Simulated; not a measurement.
# Ag2Ga2S4, PBE with spin-orbit coupling: a self-consistent calculation at fixed positions

Program: an electronic-structure code (development build), plane waves with its own PAW datasets. The cell is a known structure type with other elements put in, then strained and with its atoms displaced. It was generated, and needn't be a real material.

## Input

Lengths are in Å, energies in eV and positions fractional. Keys for the starting density, mixing and convergence are left out.

```yaml
crystal:
  lattice:
    - [-0.015287, 5.604122, 0.01496]
    - [5.567267, -0.015287, 0.023672]
    - [2.752809, 2.779768, -5.395554]
  atoms:
    - { symbol: Ag, position: [0.002136, 0.970421, 0.034491] }
    - { symbol: Ag, position: [0.744364, 0.2461, 0.514556] }
    - { symbol: Ga, position: [0.503334, 0.533855, 0.98159] }
    - { symbol: Ga, position: [0.246685, 0.755534, 0.522912] }
    - { symbol: S, position: [0.354171, 0.375304, 0.779686] }
    - { symbol: S, position: [0.580721, 0.11105, 0.286139] }
    - { symbol: S, position: [0.851315, 0.837187, 0.773709] }
    - { symbol: S, position: [0.142917, 0.592591, 0.283436] }
kpoints:
  mp_grid: { grid: [4, 4, 4], shift: [0.0, 0.5, 0.5] }
magnetization:
  noncollinear: true
  spin_orbit: true
scf:
  occupations: { method: fermi_dirac }
hamiltonian:
  pseudopotentials: { kind: paw_fr }
  xc: pbe
basis:
  ecutwfc: 420
```

## Result

- Free energy: -26363.7368 eV per cell, -3295.4671 eV per atom (its zero depends on the PAW datasets)
- Energy extrapolated to zero smearing: -26363.7367 eV per cell
- Valence electrons: 88
- k-points at the start of the run: 32
- Spin: spinor wavefunctions, with every site's spin moment under 0.01 μB

Electrons near each atom are the smooth valence density's integral over a sphere (radii in Å: Ag 1.40, Ga 1.40, S 1.32). The spheres may overlap, only waves up to 11 Å⁻¹ are summed, and the values aren't ionic charges.

| Atom | Electrons |
|---|---|
| Ag 1 | 18.11 |
| Ag 2 | 18.22 |
| Ga 3 | 12.33 |
| Ga 4 | 12.20 |
| S 5 | 5.44 |
| S 6 | 5.44 |
| S 7 | 5.55 |
| S 8 | 5.46 |

Long-wave Fourier components of the smooth valence density, as the integral over the cell of the density times exp(-iG·r), in electrons:

| h k l | d, Å | Re | Im |
|---|---|---|---|
| 0 0 1 | 5.415 | -0.75 | 0.88 |
| 1 0 0 | 4.988 | 3.60 | 3.88 |
| 0 1 0 | 4.968 | 4.75 | 0.39 |
| 1 0 1 | 4.966 | 4.05 | -8.76 |
| 0 1 1 | 4.934 | 3.01 | 5.43 |
| 1 -1 0 | 3.960 | -0.24 | -1.09 |
| 1 1 1 | 3.939 | 0.11 | -0.36 |
| 1 1 0 | 3.200 | 41.7 | 12.0 |
| 1 -1 1 | 3.200 | 45.8 | 6.76 |
| 1 -1 -1 | 3.193 | 46.6 | -7.11 |
| 1 1 2 | 3.170 | 42.2 | -19.0 |
| 1 0 -1 | 3.042 | 4.75 | -0.52 |
| 0 1 -1 | 3.041 | 3.21 | 12.1 |
| 1 0 2 | 3.027 | 3.14 | -3.33 |

This state isn't known to be the ground state.
